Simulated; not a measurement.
# Cs2, PBE: a self-consistent calculation at fixed positions

Program: an electronic-structure code (development build), plane waves with its own PAW datasets. The system is an isolated atom, molecule or cluster in a periodic box.

## Input

Lengths are in Å, energies in eV and positions fractional. Keys for the starting density, mixing and convergence are left out.

```yaml
crystal:
  lattice:
    - [11.216071, 0.0, 0.0]
    - [0.0, 9.343964, 0.0]
    - [0.0, 0.0, 9.186649]
  atoms:
    - { symbol: Cs, position: [0.026767, 0.86514, 0.094457] }
    - { symbol: Cs, position: [0.741239, 0.646713, 0.734352] }
kpoints:
  mp_grid: { grid: [1, 1, 1], shift: [0.0, 0.0, 0.0] }
magnetization:
  spin_polarized: false
scf:
  occupations: { method: fermi_dirac }
  lower_state_search: "off"
hamiltonian:
  pseudopotentials: { kind: paw }
  xc: pbe
basis:
  ecutwfc: 420
```

## Result

- Free energy: -11341.1716 eV per cell, -5670.5858 eV per atom (its zero depends on the PAW datasets)
- Energy extrapolated to zero smearing: -11341.1692 eV per cell
- Valence electrons: 18
- k-points at the start of the run: 1
- Spin: not polarised

Electrons near each atom are the smooth valence density's integral over a sphere (radii in Å: Cs 1.40). The spheres may overlap, only waves up to 11 Å⁻¹ are summed, and the values aren't ionic charges.

| Atom | Electrons |
|---|---|
| Cs 1 | 6.65 |
| Cs 2 | 6.65 |

Long-wave Fourier components of the smooth valence density, as its integral over the cell times exp(-iG·r), in electrons:

| h k l | d, Å | Re | Im |
|---|---|---|---|
| 1 0 0 | 11.216 | 7.60 | 6.79 |
| 0 1 0 | 9.344 | 0.44 | 11.9 |
| 0 0 1 | 9.187 | 5.60 | 3.34 |
| 1 -1 0 | 7.179 | 9.51 | -9.88 |
| 1 0 1 | 7.107 | -1.78 | -5.66 |
| 1 0 -1 | 7.107 | 13.2 | 2.56 |
| 0 1 1 | 6.551 | 1.51 | -2.76 |
| 0 1 -1 | 6.551 | 6.56 | 10.1 |
| 1 1 1 | 5.657 | 10.4 | -3.71 |
| 1 1 -1 | 5.657 | -1.70 | 11.0 |
| 1 -1 1 | 5.657 | 2.72 | -0.74 |
| 1 -1 -1 | 5.657 | 1.70 | -7.32 |
| 2 0 0 | 5.608 | -0.29 | -2.60 |
| 2 1 0 | 4.809 | 8.58 | -1.30 |

This state isn't known to be the ground state.
